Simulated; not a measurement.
# ErCo2, HSE06: a self-consistent calculation at fixed positions

Program: an electronic-structure code (development build), plane waves with its own PAW datasets. The cell is a known structure type with other elements put in, at an estimated volume. It was generated, and needn't be a real material.

## Input

Lengths are in Å, energies in eV and positions fractional. Keys for the starting density, mixing and convergence are left out.

```yaml
crystal:
  lattice:
    - [0.0, 2.86651324, 2.86651324]
    - [2.86651324, 0.0, 2.86651324]
    - [2.86651324, 2.86651324, 0.0]
  atoms:
    - { symbol: Er, position: [0.0, 0.0, 0.0], spin: 3.0 }
    - { symbol: Co, position: [0.25, 0.25, 0.25], spin: -3.0 }
    - { symbol: Co, position: [0.75, 0.75, 0.75], spin: 3.0 }
kpoints:
  mp_grid: { grid: [5, 5, 5], shift: [0, 0, 0] }
magnetization:
  spin_polarized: true
scf:
  occupations: { method: fermi_dirac, width: 0.0428 }
hamiltonian:
  pseudopotentials: { kind: paw }
  xc: hse06
basis:
  ecutwfc: 420
```

## Result

- Free energy: -22331.8772 eV per cell, -7443.9591 eV per atom (its zero depends on the PAW datasets)
- Energy extrapolated to zero smearing: -22331.8744 eV per cell
- Valence electrons: 56
- k-points at the start of the run: 10
- Spin: collinear
- Total spin moment of the cell: about 1.5 μB

Electrons near each atom are the smooth valence density's integral over a sphere (radii in Å: Er 1.40, Co 1.39). The spheres may overlap, only waves up to 11 Å⁻¹ are summed, and the values aren't ionic charges. The spin moments are the program's own, from other spheres that don't overlap.

| Atom | Electrons | Spin moment, μB |
|---|---|---|
| Er 1 | 20.52 | 3.27 |
| Co 2 | 16.78 | -1.21 |
| Co 3 | 16.78 | -1.21 |

Long-wave Fourier components of the smooth valence density, as its integral over the cell times exp(-iG·r), in electrons:

| h k l | d, Å | Re | Im |
|---|---|---|---|
| 0 0 1 | 3.310 | 15.3 | 0.00 |
| 0 1 0 | 3.310 | 15.3 | 0.00 |
| 1 0 0 | 3.310 | 15.3 | 0.00 |
| 1 1 1 | 3.310 | 15.3 | 0.00 |
| 0 1 1 | 2.866 | -10.7 | 0.00 |
| 1 0 1 | 2.866 | -10.7 | 0.00 |
| 1 1 0 | 2.866 | -10.7 | 0.00 |
| 0 1 -1 | 2.027 | 29.7 | 0.00 |
| 1 0 -1 | 2.027 | 29.7 | 0.00 |
| 1 1 2 | 2.027 | 29.7 | 0.00 |
| 1 2 1 | 2.027 | 29.7 | 0.00 |
| 1 -1 0 | 2.027 | 29.7 | 0.00 |
| 2 1 1 | 2.027 | 29.7 | 0.00 |
| 0 1 2 | 1.729 | 8.23 | 0.00 |

This state isn't known to be the ground state. A hybrid can settle in a wrong state on a partly filled d or f shell, so these values are doubtful.
